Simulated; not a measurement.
# Au8Ba4P15, a composed functional: a self-consistent calculation at fixed positions

Program: an electronic-structure code (development build), plane waves with its own PAW datasets. The cell is a crystal's, with a point defect. It was generated, and needn't be a real material.

## Input

Lengths are in Å, energies in eV and positions fractional. Keys for the starting density, mixing and convergence are left out.

```yaml
crystal:
  lattice:
    - [-9.660149, 4.384492, -0.003438]
    - [3.223331, -0.001235, 10.797213]
    - [3.218649, 4.381404, 0.000895]
  atoms:
    - { symbol: Au, position: [0.153364, 0.575587, 0.112218] }
    - { symbol: Au, position: [0.641758, 0.580561, 0.621041] }
    - { symbol: Au, position: [0.478222, 0.921674, 0.770815] }
    - { symbol: Au, position: [0.97568, 0.93577, 0.2565] }
    - { symbol: Au, position: [0.35898, 0.421963, 0.404472] }
    - { symbol: Au, position: [0.872269, 0.42997, 0.8735] }
    - { symbol: Au, position: [0.007823, 0.072067, 0.724762] }
    - { symbol: Au, position: [0.513004, 0.072651, 0.237314] }
    - { symbol: Ba, position: [0.069862, 0.247879, 0.194322] }
    - { symbol: Ba, position: [0.564681, 0.255008, 0.689408] }
    - { symbol: Ba, position: [0.434244, 0.744734, 0.336076] }
    - { symbol: Ba, position: [0.934477, 0.753866, 0.798674] }
    - { symbol: P, position: [0.067166, 0.597112, 0.474646] }
    - { symbol: P, position: [0.563178, 0.601458, 0.970397] }
    - { symbol: P, position: [0.248475, 0.601316, 0.737226] }
    - { symbol: P, position: [0.729249, 0.606583, 0.222022] }
    - { symbol: P, position: [0.748806, 0.895676, 0.238638] }
    - { symbol: P, position: [0.201638, 0.902309, 0.307095] }
    - { symbol: P, position: [0.702818, 0.906828, 0.837331] }
    - { symbol: P, position: [0.438863, 0.409198, 0.024158] }
    - { symbol: P, position: [0.940063, 0.411016, 0.528068] }
    - { symbol: P, position: [0.262833, 0.399139, 0.776205] }
    - { symbol: P, position: [0.76519, 0.404387, 0.242406] }
    - { symbol: P, position: [0.251767, 0.091931, 0.764854] }
    - { symbol: P, position: [0.759276, 0.086859, 0.265246] }
    - { symbol: P, position: [0.303992, 0.087589, 0.205754] }
    - { symbol: P, position: [0.804486, 0.106568, 0.658493] }
kpoints:
  mp_grid: { grid: [2, 2, 4], shift: [0.0, 0.0, 0.0] }
magnetization:
  spin_polarized: false
scf:
  occupations: { method: fermi_dirac, width: 0.044 }
  lower_state_search: "off"
hamiltonian:
  pseudopotentials: { kind: paw }
  xc:
    exchange: { pbe: { weight: 1.0, kappa: 0.769, mu: 0.1225 } }
    correlation: lda
total_charge: -1
basis:
  ecutwfc: 420
```

## Result

- Free energy: -139605.4277 eV per cell, -5170.5714 eV per atom (its zero depends on the PAW datasets)
- Energy extrapolated to zero smearing: -139605.4035 eV per cell
- Valence electrons: 268
- k-points at the start of the run: 12
- Spin: not polarised

Electrons near each atom are the smooth valence density's integral over a sphere (radii in Å: Au 1.40, Ba 1.40, P 1.39). The spheres may overlap, only waves up to 11 Å⁻¹ are summed, and the values aren't ionic charges.

| Atom | Electrons |
|---|---|
| Au 1 | 18.01 |
| Au 2 | 18.05 |
| Au 3 | 17.86 |
| Au 4 | 18.02 |
| Au 5 | 18.01 |
| Au 6 | 18.11 |
| Au 7 | 18.06 |
| Au 8 | 18.04 |
| Ba 9 | 7.39 |
| Ba 10 | 7.37 |
| Ba 11 | 7.40 |
| Ba 12 | 7.37 |
| P 13 | 4.91 |
| P 14 | 5.17 |
| P 15 | 4.84 |
| P 16 | 4.91 |
| P 17 | 5.04 |
| P 18 | 4.57 |
| P 19 | 4.78 |
| P 20 | 4.96 |
| P 21 | 5.12 |
| P 22 | 4.93 |
| P 23 | 4.72 |
| P 24 | 4.36 |
| P 25 | 4.89 |
| P 26 | 4.96 |
| P 27 | 4.95 |

Long-wave Fourier components of the smooth valence density, as its integral over the cell times exp(-iG·r), in electrons:

| h k l | d, Å | Re | Im |
|---|---|---|---|
| 0 1 0 | 10.796 | -2.81 | -0.88 |
| 1 0 0 | 10.092 | -0.35 | 3.07 |
| 1 -1 0 | 8.422 | 4.83 | 8.50 |
| 1 1 0 | 6.638 | -2.01 | 2.85 |
| 0 2 0 | 5.398 | 69.1 | -4.72 |
| 1 -2 0 | 5.305 | 5.66 | 0.79 |
| 0 0 1 | 5.280 | -1.91 | -0.79 |
| 2 -1 0 | 5.047 | 36.0 | 5.32 |
| 2 0 0 | 5.046 | 40.8 | 6.63 |
| 1 -1 -1 | 5.045 | -31.8 | -1.30 |
| 1 0 -1 | 5.044 | 41.4 | -0.63 |
| 0 1 1 | 4.990 | 1.05 | -4.76 |
| 0 1 -1 | 4.529 | -0.12 | 8.97 |
| 1 0 1 | 4.382 | -5.05 | 0.30 |

This state isn't known to be the ground state.
